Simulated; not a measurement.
# IYbTl2O4, r2SCAN +U: a self-consistent calculation at fixed positions

Program: an electronic-structure code (development build), plane waves with its own PAW datasets. The cell is a known structure type with other elements put in, then strained and with its atoms displaced. It was generated, and needn't be a real material.

## Input

Lengths are in Å, energies in eV and positions fractional. Keys for the starting density, mixing and convergence are left out.

```yaml
crystal:
  lattice:
    - [3.848797, -0.009911, 0.015744]
    - [-0.009911, 3.885763, 0.028363]
    - [0.038793, 0.069887, 9.523086]
  atoms:
    - { symbol: I, position: [0.989691, 0.009155, 0.498767] }
    - { symbol: Yb, position: [0.040655, 0.928099, 0.976768], spin: 1.0 }
    - { symbol: Tl, position: [0.510437, 0.477324, 0.740564] }
    - { symbol: Tl, position: [0.474959, 0.517885, 0.241755] }
    - { symbol: O, position: [0.466604, 0.007014, 0.875579] }
    - { symbol: O, position: [0.968389, 0.539334, 0.855682] }
    - { symbol: O, position: [0.483804, 0.007579, 0.136777] }
    - { symbol: O, position: [0.978421, 0.494769, 0.130087] }
kpoints:
  mp_grid: { grid: [5, 5, 2], shift: [0.5, 0.0, 0.0] }
magnetization:
  spin_polarized: true
scf:
  occupations: { method: fermi_dirac }
hamiltonian:
  pseudopotentials: { kind: paw }
  xc: r2scan
  hubbard:
    sites: [{ species: Yb, l: f, u: 4.24, j: 0.77 }]
    projectors: all-electron-ortho-atomic
basis:
  ecutwfc: 500
```

## Result

- Free energy: -46523.4282 eV per cell, -5815.4285 eV per atom (its zero depends on the PAW datasets)
- Energy extrapolated to zero smearing: -46523.3873 eV per cell
- Valence electrons: 91
- k-points at the start of the run: 26
- Spin: collinear
- Total spin moment of the cell: about 0.9 μB

Electrons near each atom are the smooth valence density's integral over a sphere (radii in Å: I 1.40, Yb 1.40, Tl 1.40, O 0.95). The spheres may overlap, only waves up to 11 Å⁻¹ are summed, and the values aren't ionic charges. The spin moments are the program's own, from other spheres that don't overlap.

| Atom | Electrons | Spin moment, μB |
|---|---|---|
| I 1 | 15.05 | 0.00 |
| Yb 2 | 22.56 | 0.96 |
| Tl 3 | 11.21 | 0.00 |
| Tl 4 | 11.27 | 0.00 |
| O 5 | 5.78 | 0.00 |
| O 6 | 5.77 | 0.00 |
| O 7 | 5.63 | -0.07 |
| O 8 | 5.65 | -0.07 |

Eigenvalues of the Hubbard occupation matrices (spin up; spin down):

- Yb 2 4f: 0.99 0.99 1.00 1.00 1.00 1.00 1.00; 0.04 0.99 0.99 1.00 1.00 1.00 1.00

Long-wave Fourier components of the smooth valence density, as its integral over the cell times exp(-iG·r), in electrons:

| h k l | d, Å | Re | Im |
|---|---|---|---|
| 0 0 1 | 9.522 | 22.1 | 3.20 |
| 0 0 2 | 4.761 | 10.9 | 3.68 |
| 0 1 0 | 3.885 | 12.1 | 7.75 |
| 1 0 0 | 3.849 | 13.2 | -4.54 |
| 0 1 1 | 3.616 | 4.70 | 10.7 |
| 0 1 -1 | 3.579 | 5.13 | 6.99 |
| 1 0 1 | 3.579 | 4.37 | -2.44 |
| 1 0 -1 | 3.558 | 6.44 | -8.13 |
| 0 0 3 | 3.174 | -10.4 | 6.81 |
| 0 1 2 | 3.032 | 35.4 | 12.5 |
| 1 0 2 | 3.005 | 39.5 | 3.21 |
| 0 1 -2 | 2.989 | 41.6 | -0.04 |
| 1 0 -2 | 2.981 | 36.5 | -8.78 |
| 1 -1 0 | 2.741 | 16.6 | -12.5 |

This state isn't known to be the ground state.
